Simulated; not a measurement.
# Tl3Tm, PBE: a self-consistent calculation at fixed positions

Program: an electronic-structure code (development build), plane waves with its own PAW datasets. The cell is a known structure type with other elements put in, at an estimated volume. It was generated, and needn't be a real material.

## Input

Lengths are in Å, energies in eV and positions fractional. Keys for the starting density, mixing and convergence are left out.

```yaml
crystal:
  lattice:
    - [4.752817, 0.0, 0.0]
    - [0.0, 4.752817, 0.0]
    - [0.0, 0.0, 4.752817]
  atoms:
    - { symbol: Tl, position: [0.0, 0.5, 0.5] }
    - { symbol: Tl, position: [0.5, 0.0, 0.5] }
    - { symbol: Tl, position: [0.5, 0.5, 0.0] }
    - { symbol: Tm, position: [0.0, 0.0, 0.0] }
kpoints:
  mp_grid: { grid: [4, 4, 4], shift: [0.0, 0.0, 0.0] }
magnetization:
  spin_polarized: false
scf:
  occupations: { method: fermi_dirac }
  lower_state_search: "off"
hamiltonian:
  pseudopotentials: { kind: paw }
  xc: pbe
basis:
  ecutwfc: 420
```

## Result

- Free energy: -47244.8536 eV per cell, -11811.2134 eV per atom (its zero depends on the PAW datasets)
- Energy extrapolated to zero smearing: -47244.6357 eV per cell
- Valence electrons: 62
- k-points at the start of the run: 10
- Spin: not polarised

Electrons near each atom are the smooth valence density's integral over a sphere (radii in Å: Tl 1.40, Tm 1.40). The spheres may overlap, only waves up to 11 Å⁻¹ are summed, and the values aren't ionic charges.

| Atom | Electrons |
|---|---|
| Tl 1 | 11.31 |
| Tl 2 | 11.31 |
| Tl 3 | 11.31 |
| Tm 4 | 20.87 |

Long-wave Fourier components of the smooth valence density, as its integral over the cell times exp(-iG·r), in electrons:

| h k l | d, Å | Re | Im |
|---|---|---|---|
| 0 0 1 | 4.753 | 9.37 | 0.00 |
| 0 1 0 | 4.753 | 9.37 | 0.00 |
| 1 0 0 | 4.753 | 9.37 | 0.00 |
| 0 1 1 | 3.361 | 8.95 | 0.00 |
| 0 1 -1 | 3.361 | 8.95 | 0.00 |
| 1 0 1 | 3.361 | 8.95 | 0.00 |
| 1 0 -1 | 3.361 | 8.95 | 0.00 |
| 1 1 0 | 3.361 | 8.95 | 0.00 |
| 1 -1 0 | 3.361 | 8.95 | 0.00 |
| 1 1 1 | 2.744 | 33.6 | 0.00 |
| 1 1 -1 | 2.744 | 33.6 | 0.00 |
| 1 -1 1 | 2.744 | 33.6 | 0.00 |
| 1 -1 -1 | 2.744 | 33.6 | 0.00 |
| 0 0 2 | 2.376 | 28.8 | 0.00 |

This state isn't known to be the ground state.
